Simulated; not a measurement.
# I4Nb4Se4, a composed functional: a self-consistent calculation at fixed positions

Program: an electronic-structure code (development build), plane waves with its own PAW datasets. The cell is strained, with displaced atoms. It was generated, and needn't be a real material.

## Input

Lengths are in Å, energies in eV and positions fractional. Keys for the starting density, mixing and convergence are left out.

```yaml
crystal:
  lattice:
    - [-0.027773, 5.368115, 5.333531]
    - [5.233034, -0.05357, 5.359329]
    - [5.269743, 5.430621, -0.090279]
  atoms:
    - { symbol: I, position: [0.114305, 0.133733, 0.135643] }
    - { symbol: I, position: [0.626116, 0.145216, 0.115844] }
    - { symbol: I, position: [0.116926, 0.112213, 0.6436] }
    - { symbol: I, position: [0.120231, 0.624182, 0.157639] }
    - { symbol: Nb, position: [0.376507, 0.397229, 0.422457] }
    - { symbol: Nb, position: [0.824008, 0.385385, 0.404357] }
    - { symbol: Nb, position: [0.400266, 0.396859, 0.796806] }
    - { symbol: Nb, position: [0.409352, 0.762846, 0.4241] }
    - { symbol: Se, position: [0.617263, 0.642207, 0.638401] }
    - { symbol: Se, position: [0.101411, 0.645344, 0.631524] }
    - { symbol: Se, position: [0.639266, 0.617735, 0.087707] }
    - { symbol: Se, position: [0.63451, 0.096992, 0.653555] }
kpoints:
  mp_grid: { grid: [3, 3, 3], shift: [0.0, 0.0, 0.0] }
magnetization:
  spin_polarized: false
scf:
  occupations: { method: fermi_dirac }
  lower_state_search: "off"
hamiltonian:
  pseudopotentials: { kind: paw }
  xc: { exchange: r2scan, correlation: pbesol }
basis:
  ecutwfc: 500
```

## Result

- Free energy: -70379.8472 eV per cell, -5864.9873 eV per atom (its zero depends on the PAW datasets)
- Energy extrapolated to zero smearing: -70379.7458 eV per cell
- Valence electrons: 184
- k-points at the start of the run: 14
- Spin: not polarised

Electrons near each atom are the smooth valence density's integral over a sphere (radii in Å: I 1.40, Nb 1.40, Se 1.40). The spheres may overlap, only waves up to 11 Å⁻¹ are summed, and the values aren't ionic charges.

| Atom | Electrons |
|---|---|
| I 1 | 15.20 |
| I 2 | 15.17 |
| I 3 | 15.19 |
| I 4 | 15.20 |
| Nb 5 | 11.34 |
| Nb 6 | 11.26 |
| Nb 7 | 11.43 |
| Nb 8 | 11.48 |
| Se 9 | 15.33 |
| Se 10 | 15.39 |
| Se 11 | 15.06 |
| Se 12 | 15.24 |

Long-wave Fourier components of the smooth valence density, as its integral over the cell times exp(-iG·r), in electrons:

| h k l | d, Å | Re | Im |
|---|---|---|---|
| 0 0 1 | 6.261 | -20.5 | -1.54 |
| 0 1 0 | 6.203 | -21.8 | -7.09 |
| 1 0 0 | 6.167 | -16.4 | -6.21 |
| 1 1 1 | 6.123 | -17.8 | 4.96 |
| 1 0 1 | 5.425 | 3.64 | -0.81 |
| 1 1 0 | 5.390 | 12.2 | 0.96 |
| 0 1 1 | 5.265 | 6.30 | -0.22 |
| 0 1 -1 | 3.865 | 6.94 | -10.2 |
| 1 0 -1 | 3.789 | 2.88 | 12.2 |
| 2 1 1 | 3.784 | 1.46 | -0.19 |
| 1 1 2 | 3.781 | 4.50 | -9.69 |
| 1 -1 0 | 3.776 | 4.51 | 3.62 |
| 1 2 1 | 3.744 | 4.52 | 3.41 |
| 1 0 2 | 3.285 | -0.28 | -4.73 |

This state isn't known to be the ground state.
